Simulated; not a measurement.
# PtNaH3, PBE: a self-consistent calculation at fixed positions

Program: an electronic-structure code (development build), plane waves with its own PAW datasets. The cell is a known structure type with other elements put in, at an estimated volume. It was generated, and needn't be a real material.

## Input

Lengths are in Å, energies in eV and positions fractional. Keys for the starting density, mixing and convergence are left out.

```yaml
crystal:
  lattice:
    - [3.586425, 0.0, 0.0]
    - [0.0, 3.586425, 0.0]
    - [0.0, 0.0, 3.586425]
  atoms:
    - { symbol: Pt, position: [0.0, 0.0, 0.0] }
    - { symbol: Na, position: [0.5, 0.5, 0.5] }
    - { symbol: H, position: [0.5, 0.0, 0.0] }
    - { symbol: H, position: [0.0, 0.5, 0.0] }
    - { symbol: H, position: [0.0, 0.0, 0.5] }
kpoints:
  mp_grid: { grid: [5, 5, 5], shift: [0.5, 0.5, 0.5] }
magnetization:
  spin_polarized: false
scf:
  occupations: { method: gaussian, width: 0.1014 }
  lower_state_search: "off"
hamiltonian:
  pseudopotentials: { kind: paw }
  xc: pbe
basis:
  ecutwfc: 420
```

## Result

- Free energy: -14058.3279 eV per cell, -2811.6656 eV per atom (its zero depends on the PAW datasets)
- Energy extrapolated to zero smearing: -14058.3225 eV per cell
- Valence electrons: 30
- k-points at the start of the run: 10
- Spin: not polarised

Electrons near each atom are the smooth valence density's integral over a sphere (radii in Å: Pt 1.40, Na 1.40, H 0.66). The spheres may overlap, only waves up to 11 Å⁻¹ are summed, and the values aren't ionic charges.

| Atom | Electrons |
|---|---|
| Pt 1 | 17.25 |
| Na 2 | 8.38 |
| H 3 | 0.69 |
| H 4 | 0.69 |
| H 5 | 0.69 |

Long-wave Fourier components of the smooth valence density, as its integral over the cell times exp(-iG·r), in electrons:

| h k l | d, Å | Re | Im |
|---|---|---|---|
| 0 0 1 | 3.586 | 6.13 | 0.00 |
| 0 1 0 | 3.586 | 6.13 | 0.00 |
| 1 0 0 | 3.586 | 6.13 | 0.00 |
| 0 1 1 | 2.536 | 14.6 | 0.00 |
| 0 1 -1 | 2.536 | 14.6 | 0.00 |
| 1 0 1 | 2.536 | 14.6 | 0.00 |
| 1 0 -1 | 2.536 | 14.6 | 0.00 |
| 1 1 0 | 2.536 | 14.6 | 0.00 |
| 1 -1 0 | 2.536 | 14.6 | 0.00 |
| 1 1 1 | 2.071 | -0.03 | 0.00 |
| 1 1 -1 | 2.071 | -0.03 | 0.00 |
| 1 -1 1 | 2.071 | -0.03 | 0.00 |
| 1 -1 -1 | 2.071 | -0.03 | 0.00 |
| 0 0 2 | 1.793 | 11.0 | 0.00 |

This state isn't known to be the ground state.
